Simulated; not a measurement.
# Os2B4, PBE: a self-consistent calculation at fixed positions

Program: an electronic-structure code (development build), plane waves with its own PAW datasets. The cell is disordered. It was generated, and needn't be a real material.

## Input

Lengths are in Å, energies in eV and positions fractional. Keys for the starting density, mixing and convergence are left out.

```yaml
crystal:
  lattice:
    - [3.517236, 0.325992, 0.234635]
    - [-0.870149, 4.555772, 0.050868]
    - [-1.006399, -0.327266, 3.754122]
  atoms:
    - { symbol: Os, position: [0.60245, 0.950268, 0.757307] }
    - { symbol: Os, position: [0.046027, 0.176342, 0.334959] }
    - { symbol: B, position: [0.765087, 0.43144, 0.706273] }
    - { symbol: B, position: [0.111569, 0.715895, 0.989451] }
    - { symbol: B, position: [0.593461, 0.676474, 0.261464] }
    - { symbol: B, position: [0.106841, 0.652701, 0.467391] }
kpoints:
  mp_grid: { grid: [5, 4, 5], shift: [0.0, 0.5, 0.0] }
magnetization:
  spin_polarized: false
scf:
  occupations: { method: fermi_dirac }
  lower_state_search: "off"
hamiltonian:
  pseudopotentials: { kind: paw }
  xc: pbe
basis:
  ecutwfc: 420
```

## Result

- Free energy: -23388.1578 eV per cell, -3898.0263 eV per atom (its zero depends on the PAW datasets)
- Energy extrapolated to zero smearing: -23388.0998 eV per cell
- Valence electrons: 44
- k-points at the start of the run: 50
- Spin: not polarised

Electrons near each atom are the smooth valence density's integral over a sphere (radii in Å: Os 1.40, B 1.15). The spheres may overlap, only waves up to 11 Å⁻¹ are summed, and the values aren't ionic charges.

| Atom | Electrons |
|---|---|
| Os 1 | 15.24 |
| Os 2 | 14.88 |
| B 3 | 2.87 |
| B 4 | 3.11 |
| B 5 | 2.94 |
| B 6 | 3.21 |

Long-wave Fourier components of the smooth valence density, as the integral over the cell of the density times exp(-iG·r), in electrons:

| h k l | d, Å | Re | Im |
|---|---|---|---|
| 0 1 0 | 4.613 | 12.8 | -2.49 |
| 0 0 1 | 3.818 | -5.73 | 1.31 |
| 1 0 0 | 3.450 | 2.97 | 3.65 |
| 0 1 -1 | 3.006 | 7.03 | -0.11 |
| 1 -1 0 | 2.909 | -0.94 | 12.0 |
| 0 1 1 | 2.880 | -8.41 | 8.89 |
| 1 0 -1 | 2.866 | 3.34 | 14.0 |
| 1 1 0 | 2.637 | -5.29 | -5.13 |
| 1 -1 -1 | 2.494 | -2.36 | 6.97 |
| 1 1 -1 | 2.380 | 7.30 | 10.8 |
| 1 0 1 | 2.334 | -9.39 | -9.20 |
| 0 2 0 | 2.307 | 0.35 | -2.43 |
| 1 -1 1 | 2.168 | -2.27 | -9.60 |
| 1 -2 0 | 2.015 | -2.83 | 10.4 |

This state isn't known to be the ground state.
